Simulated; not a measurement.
# S4Nb2Na2, r2SCANh: a self-consistent calculation at fixed positions

Program: an electronic-structure code (development build), plane waves with its own PAW datasets. The cell is a known structure type with other elements put in, at an estimated volume. It was generated, and needn't be a real material.

## Input

Lengths are in Å, energies in eV and positions fractional. Keys for the starting density, mixing and convergence are left out.

```yaml
crystal:
  lattice:
    - [1.678596, 2.90741, 0.0]
    - [-1.678596, 2.90741, 0.0]
    - [0.0, 0.0, 14.840799]
  atoms:
    - { symbol: S, position: [0.3333, 0.3334, 0.141] }
    - { symbol: S, position: [0.6666, 0.6667, 0.641] }
    - { symbol: S, position: [0.3333, 0.3334, 0.359] }
    - { symbol: S, position: [0.6667, 0.6667, 0.859] }
    - { symbol: Nb, position: [0.0, 0.0, 0.25] }
    - { symbol: Nb, position: [0.0, 0.0, 0.75] }
    - { symbol: Na, position: [0.0, 0.0, 0.0] }
    - { symbol: Na, position: [0.0, 0.0, 0.5] }
kpoints:
  mp_grid: { grid: [4, 4, 1], shift: [0, 0, 0] }
magnetization:
  spin_polarized: false
scf:
  occupations: { method: fermi_dirac }
hamiltonian:
  pseudopotentials: { kind: paw }
  xc: r2scanh
basis:
  ecutwfc: 500
```

## Result

The hybrid ran on the mesh above. Its free energy and density were then corrected to a 6×6×2 mesh, by adding the change that an r2SCAN run showed between the two meshes.

- Free energy: -15737.7169 eV per cell, -1967.2146 eV per atom (its zero depends on the PAW datasets)
- Valence electrons: 68
- k-points at the start of the run: 7
- Spin: not polarised

Electrons near each atom are the smooth valence density's integral over a sphere (radii in Å: S 1.32, Nb 1.40, Na 1.40). The spheres may overlap, only waves up to 11 Å⁻¹ are summed, and the values aren't ionic charges.

| Atom | Electrons |
|---|---|
| S 1 | 5.52 |
| S 2 | 5.52 |
| S 3 | 5.52 |
| S 4 | 5.52 |
| Nb 5 | 11.34 |
| Nb 6 | 11.34 |
| Na 7 | 8.32 |
| Na 8 | 8.32 |

Long-wave Fourier components of the smooth valence density, as its integral over the cell times exp(-iG·r), in electrons:

| h k l | d, Å | Re | Im |
|---|---|---|---|
| 0 0 2 | 7.420 | -10.5 | 0.00 |
| 0 0 4 | 3.710 | 17.5 | 0.00 |
| 0 1 0 | 2.907 | 21.1 | 0.00 |
| 1 0 0 | 2.907 | 21.1 | 0.00 |
| 1 1 0 | 2.907 | 21.1 | 0.00 |
| 0 1 1 | 2.853 | -6.43 | 0.00 |
| 0 1 -1 | 2.853 | 6.43 | 0.00 |
| 1 0 1 | 2.853 | -6.43 | 0.00 |
| 1 0 -1 | 2.853 | 6.43 | 0.00 |
| 1 1 1 | 2.853 | 6.43 | 0.00 |
| 1 1 -1 | 2.853 | -6.43 | 0.00 |
| 0 1 2 | 2.707 | 1.77 | 0.00 |
| 0 1 -2 | 2.707 | 1.77 | 0.00 |
| 1 0 2 | 2.707 | 1.77 | 0.00 |

This state isn't known to be the ground state.
